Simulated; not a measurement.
# O6Ba2Pb2, r2SCAN: a self-consistent calculation at fixed positions

Program: an electronic-structure code (development build), plane waves with its own PAW datasets. The cell matches entry 1526064 of the Crystallography Open Database, at 1.011 times its volume per atom.

## Input

Lengths are in Å, energies in eV and positions fractional. Keys for the starting density, mixing and convergence are left out.

```yaml
crystal:
  lattice:
    - [0.040983, 4.256247, 4.28129]
    - [0.040983, -4.256247, 4.28129]
    - [4.252403, 0.0, -4.28129]
  atoms:
    - { symbol: O, position: [0.7235, 0.2765, 0.0] }
    - { symbol: O, position: [0.2765, 0.7235, 0.0] }
    - { symbol: Ba, position: [0.2532, 0.2532, 0.0042] }
    - { symbol: Ba, position: [0.7468, 0.7468, 0.9958] }
    - { symbol: Pb, position: [0.5, 0.0, 0.5] }
    - { symbol: Pb, position: [0.0, 0.5, 0.5] }
    - { symbol: O, position: [0.1926, 0.1926, 0.4476] }
    - { symbol: O, position: [0.8074, 0.8074, 0.5524] }
    - { symbol: O, position: [0.285, 0.715, 0.5] }
    - { symbol: O, position: [0.715, 0.285, 0.5] }
kpoints:
  mp_grid: { grid: [4, 4, 4], shift: [0.0, 0.0, 0.0] }
magnetization:
  spin_polarized: false
scf:
  occupations: { method: gaussian, width: 0.0894 }
  lower_state_search: "off"
hamiltonian:
  pseudopotentials: { kind: paw }
  xc: r2scan
basis:
  ecutwfc: 500
```

## Result

- Free energy: -39185.6609 eV per cell, -3918.5661 eV per atom (its zero depends on the PAW datasets)
- Energy extrapolated to zero smearing: -39185.6606 eV per cell
- Valence electrons: 84
- k-points at the start of the run: 24
- Spin: not polarised

Electrons near each atom are the smooth valence density's integral over a sphere (radii in Å: O 0.95, Ba 1.40, Pb 1.40). The spheres may overlap, only waves up to 11 Å⁻¹ are summed, and the values aren't ionic charges.

| Atom | Electrons |
|---|---|
| O 1 | 5.68 |
| O 2 | 5.68 |
| Ba 3 | 7.36 |
| Ba 4 | 7.36 |
| Pb 5 | 12.19 |
| Pb 6 | 12.19 |
| O 7 | 5.68 |
| O 8 | 5.68 |
| O 9 | 5.68 |
| O 10 | 5.68 |

Long-wave Fourier components of the smooth valence density, as its integral over the cell times exp(-iG·r), in electrons:

| h k l | d, Å | Re | Im |
|---|---|---|---|
| 0 1 0 | 4.954 | -0.61 | 0.00 |
| 1 0 0 | 4.954 | -0.61 | 0.00 |
| 0 1 -1 | 4.923 | 0.31 | 0.00 |
| 1 0 -1 | 4.923 | 0.31 | 0.00 |
| 0 0 1 | 4.293 | -18.4 | 0.00 |
| 1 1 -1 | 4.281 | 18.2 | 0.00 |
| 1 -1 0 | 4.256 | -17.3 | 0.00 |
| 1 1 0 | 3.046 | -10.5 | 0.00 |
| 1 -1 1 | 3.023 | 12.8 | 0.00 |
| 1 -1 -1 | 3.023 | 12.8 | 0.00 |
| 0 2 -1 | 3.018 | -13.7 | 0.00 |
| 2 0 -1 | 3.018 | -13.7 | 0.00 |
| 1 1 -2 | 3.017 | -12.6 | 0.00 |
| 0 1 1 | 2.593 | -5.00 | 0.00 |

This state isn't known to be the ground state.
